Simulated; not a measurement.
# Cs3Au3Sb2, PBE: a self-consistent calculation at fixed positions

Program: an electronic-structure code (development build), plane waves with its own PAW datasets. The cell is a known structure type with other elements put in, then strained and with its atoms displaced. It was generated, and needn't be a real material.

## Input

Lengths are in Å, energies in eV and positions fractional. Keys for the starting density, mixing and convergence are left out.

```yaml
crystal:
  lattice:
    - [3.228522, 5.75641, 0.018959]
    - [-3.316987, 5.807485, -0.012098]
    - [-3.252648, 1.957295, 7.511219]
  atoms:
    - { symbol: Cs, position: [0.493547, 0.016494, 0.509405] }
    - { symbol: Cs, position: [0.079803, 0.855197, 0.25026] }
    - { symbol: Cs, position: [0.92057, 0.156927, 0.747088] }
    - { symbol: Au, position: [0.526855, 0.508084, 0.003864] }
    - { symbol: Au, position: [0.016876, 0.484152, 0.00802] }
    - { symbol: Au, position: [0.494754, 0.031239, 0.97656] }
    - { symbol: Sb, position: [0.242281, 0.52583, 0.739702] }
    - { symbol: Sb, position: [0.733634, 0.534118, 0.250213] }
kpoints:
  mp_grid: { grid: [4, 4, 3], shift: [0.5, 0.5, 0.0] }
magnetization:
  spin_polarized: false
scf:
  occupations: { method: fermi_dirac }
  lower_state_search: "off"
hamiltonian:
  pseudopotentials: { kind: paw }
  xc: pbe
basis:
  ecutwfc: 420
```

## Result

- Free energy: -69432.8661 eV per cell, -8679.1083 eV per atom (its zero depends on the PAW datasets)
- Energy extrapolated to zero smearing: -69432.8659 eV per cell
- Valence electrons: 114
- k-points at the start of the run: 24
- Spin: not polarised

Electrons near each atom are the smooth valence density's integral over a sphere (radii in Å: Cs 1.40, Au 1.40, Sb 1.40). The spheres may overlap, only waves up to 11 Å⁻¹ are summed, and the values aren't ionic charges.

| Atom | Electrons |
|---|---|
| Cs 1 | 6.68 |
| Cs 2 | 6.71 |
| Cs 3 | 6.70 |
| Au 4 | 17.80 |
| Au 5 | 17.80 |
| Au 6 | 17.82 |
| Sb 7 | 13.20 |
| Sb 8 | 13.21 |

Long-wave Fourier components of the smooth valence density, as its integral over the cell times exp(-iG·r), in electrons:

| h k l | d, Å | Re | Im |
|---|---|---|---|
| 0 0 1 | 7.525 | 44.1 | 1.67 |
| 1 1 0 | 5.599 | -11.5 | -0.84 |
| 0 1 1 | 5.547 | -10.9 | 0.10 |
| 1 0 0 | 5.500 | -12.2 | 0.15 |
| 1 1 1 | 5.149 | -30.1 | -1.58 |
| 0 1 0 | 5.128 | -27.6 | -0.18 |
| 1 0 -1 | 5.041 | -28.7 | 2.69 |
| 1 1 -1 | 4.036 | 8.19 | -1.99 |
| 1 0 1 | 4.013 | 7.72 | 0.16 |
| 0 1 2 | 4.007 | 6.09 | -0.75 |
| 0 0 2 | 3.763 | 15.4 | -0.03 |
| 1 1 2 | 3.561 | -23.4 | -3.07 |
| 0 1 -1 | 3.561 | -24.2 | -5.74 |
| 1 0 -2 | 3.514 | -21.5 | 4.48 |

This state isn't known to be the ground state.
